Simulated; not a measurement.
# NiSr11S12, r2SCAN: a self-consistent calculation at fixed positions

Program: an electronic-structure code (development build), plane waves with its own PAW datasets. The cell is a crystal's, with a point defect. It was generated, and needn't be a real material.

## Input

Lengths are in Å, energies in eV and positions fractional. Keys for the starting density, mixing and convergence are left out.

```yaml
crystal:
  lattice:
    - [0.0, 6.1008479, 6.1008479]
    - [6.1008479, 0.0, 6.1008479]
    - [9.15127184, 9.15127184, 0.0]
  atoms:
    - { symbol: Ni, position: [0.0, 0.0, 0.0], spin: 2.0 }
    - { symbol: Sr, position: [0.0, 0.0, 0.333333333] }
    - { symbol: Sr, position: [0.0, 0.0, 0.666666667] }
    - { symbol: Sr, position: [0.0, 0.5, 0.0] }
    - { symbol: Sr, position: [0.0, 0.5, 0.333333333] }
    - { symbol: Sr, position: [0.0, 0.5, 0.666666667] }
    - { symbol: Sr, position: [0.5, 0.0, 0.0] }
    - { symbol: Sr, position: [0.5, 0.0, 0.333333333] }
    - { symbol: Sr, position: [0.5, 0.0, 0.666666667] }
    - { symbol: Sr, position: [0.5, 0.5, 0.0] }
    - { symbol: Sr, position: [0.5, 0.5, 0.333333333] }
    - { symbol: Sr, position: [0.5, 0.5, 0.666666667] }
    - { symbol: S, position: [0.25, 0.25, 0.166666667] }
    - { symbol: S, position: [0.25, 0.25, 0.5] }
    - { symbol: S, position: [0.25, 0.25, 0.833333333] }
    - { symbol: S, position: [0.25, 0.75, 0.166666667] }
    - { symbol: S, position: [0.25, 0.75, 0.5] }
    - { symbol: S, position: [0.25, 0.75, 0.833333333] }
    - { symbol: S, position: [0.75, 0.25, 0.166666667] }
    - { symbol: S, position: [0.75, 0.25, 0.5] }
    - { symbol: S, position: [0.75, 0.25, 0.833333333] }
    - { symbol: S, position: [0.75, 0.75, 0.166666667] }
    - { symbol: S, position: [0.75, 0.75, 0.5] }
    - { symbol: S, position: [0.75, 0.75, 0.833333333] }
kpoints:
  mp_grid: { grid: [3, 3, 2], shift: [0.5, 0.5, 0.0] }
magnetization:
  spin_polarized: true
scf:
  occupations: { method: fermi_dirac }
hamiltonian:
  pseudopotentials: { kind: paw }
  xc: r2scan
basis:
  ecutwfc: 500
```

## Result

- Free energy: -55873.6863 eV per cell, -2328.0703 eV per atom (its zero depends on the PAW datasets)
- Energy extrapolated to zero smearing: -55873.6819 eV per cell
- Valence electrons: 200
- k-points at the start of the run: 8
- Spin: collinear
- Total spin moment of the cell: about 2.0 μB

Electrons near each atom are the smooth valence density's integral over a sphere (radii in Å: Ni 1.38, Sr 1.40, S 1.32). The spheres may overlap, only waves up to 11 Å⁻¹ are summed, and the values aren't ionic charges. The spin moments are the program's own, from other spheres that don't overlap.

| Atom | Electrons | Spin moment, μB |
|---|---|---|
| Ni 1 | 16.50 | 1.58 |
| Sr 2 | 8.00 | 0.00 |
| Sr 3 | 8.00 | 0.00 |
| Sr 4 | 7.99 | 0.00 |
| Sr 5 | 7.99 | 0.00 |
| Sr 6 | 7.99 | 0.00 |
| Sr 7 | 7.99 | 0.00 |
| Sr 8 | 7.99 | 0.00 |
| Sr 9 | 7.99 | 0.00 |
| Sr 10 | 8.00 | 0.00 |
| Sr 11 | 8.00 | 0.01 |
| Sr 12 | 8.00 | 0.01 |
| S 13 | 5.37 | 0.00 |
| S 14 | 5.37 | 0.00 |
| S 15 | 5.31 | 0.06 |
| S 16 | 5.31 | 0.06 |
| S 17 | 5.36 | 0.00 |
| S 18 | 5.31 | 0.06 |
| S 19 | 5.31 | 0.06 |
| S 20 | 5.36 | 0.00 |
| S 21 | 5.31 | 0.06 |
| S 22 | 5.31 | 0.06 |
| S 23 | 5.37 | 0.00 |
| S 24 | 5.37 | 0.00 |

Long-wave Fourier components of the smooth valence density, as its integral over the cell times exp(-iG·r), in electrons:

| h k l | d, Å | Re | Im |
|---|---|---|---|
| 0 0 1 | 10.567 | 8.29 | 0.00 |
| 1 1 1 | 7.472 | 8.49 | 0.00 |
| 0 1 0 | 7.045 | 8.54 | 0.00 |
| 1 0 0 | 7.045 | 8.54 | 0.00 |
| 1 0 1 | 7.045 | 8.48 | 0.00 |
| 0 1 1 | 7.045 | 8.48 | 0.00 |
| 1 1 0 | 6.101 | 8.54 | 0.00 |
| 1 1 2 | 6.101 | 8.65 | 0.00 |
| 0 0 2 | 5.284 | 8.77 | 0.00 |
| 0 1 -1 | 5.126 | 8.76 | 0.00 |
| 1 0 -1 | 5.126 | 8.76 | 0.00 |
| 1 0 2 | 5.126 | 8.65 | 0.00 |
| 0 1 2 | 5.126 | 8.65 | 0.00 |
| 1 -1 0 | 4.314 | 8.82 | 0.00 |

This state isn't known to be the ground state.
